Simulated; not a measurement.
# Ni3S2Zr2, r2SCAN +U: a self-consistent calculation at fixed positions

Program: an electronic-structure code (development build), plane waves with its own PAW datasets. The cell is a known structure type with other elements put in, then strained and with its atoms displaced. It was generated, and needn't be a real material.

## Input

Lengths are in Å, energies in eV and positions fractional. Keys for the starting density, mixing and convergence are left out.

```yaml
crystal:
  lattice:
    - [2.611427, 4.297577, -0.033231]
    - [-2.63528, 4.311348, 0.00031]
    - [-0.020486, -2.885756, 4.290725]
  atoms:
    - { symbol: Ni, position: [0.002637, 0.007104, 0.503202] }
    - { symbol: Ni, position: [0.519124, 0.999528, 0.506086] }
    - { symbol: Ni, position: [1.8e-05, 0.504765, 0.499272] }
    - { symbol: S, position: [0.276503, 0.273359, 0.836623] }
    - { symbol: S, position: [0.726086, 0.70784, 0.156056] }
    - { symbol: Zr, position: [0.496386, 0.49498, 0.490099] }
    - { symbol: Zr, position: [0.000701, 0.990368, 0.999863] }
kpoints:
  mp_grid: { grid: [4, 4, 4], shift: [0.0, 0.0, 0.5] }
magnetization:
  spin_polarized: true
scf:
  occupations: { method: gaussian, width: 0.0597 }
hamiltonian:
  pseudopotentials: { kind: paw }
  xc: r2scan
  hubbard:
    projectors: all-electron-ortho-atomic
    sites: [{ species: Ni, l: d, u_eff: 4.27 }]
basis:
  ecutwfc: 500
```

## Result

- Free energy: -27735.2046 eV per cell, -3962.1721 eV per atom (its zero depends on the PAW datasets)
- Energy extrapolated to zero smearing: -27735.2007 eV per cell
- Valence electrons: 90
- k-points at the start of the run: 32
- Spin: collinear, with every site's spin moment under 0.01 μB

Electrons near each atom are the smooth valence density's integral over a sphere (radii in Å: Ni 1.38, S 1.32, Zr 1.40). The spheres may overlap, only waves up to 11 Å⁻¹ are summed, and the values aren't ionic charges.

| Atom | Electrons |
|---|---|
| Ni 1 | 18.90 |
| Ni 2 | 18.71 |
| Ni 3 | 18.80 |
| S 4 | 5.98 |
| S 5 | 5.93 |
| Zr 6 | 10.17 |
| Zr 7 | 10.10 |

Long-wave Fourier components of the smooth valence density, as its integral over the cell times exp(-iG·r), in electrons:

| h k l | d, Å | Re | Im |
|---|---|---|---|
| 0 0 1 | 4.279 | -42.6 | 0.45 |
| 0 1 0 | 4.248 | 14.0 | -0.05 |
| 1 0 0 | 4.201 | 14.5 | 1.40 |
| 1 1 -1 | 4.090 | 13.9 | -0.67 |
| 1 0 -1 | 3.694 | -6.73 | -1.35 |
| 0 1 -1 | 3.667 | -6.80 | -0.79 |
| 1 1 0 | 3.562 | -6.74 | 1.73 |
| 1 -1 0 | 2.623 | 1.15 | 0.91 |
| 0 1 1 | 2.620 | -0.23 | 1.98 |
| 1 0 1 | 2.588 | -0.42 | -1.14 |
| 1 1 -2 | 2.583 | -0.36 | 0.68 |
| 1 2 -1 | 2.523 | 0.39 | 1.93 |
| 2 1 -1 | 2.512 | 0.60 | 3.15 |
| 1 -1 -1 | 2.250 | 13.2 | -1.37 |

This state isn't known to be the ground state.
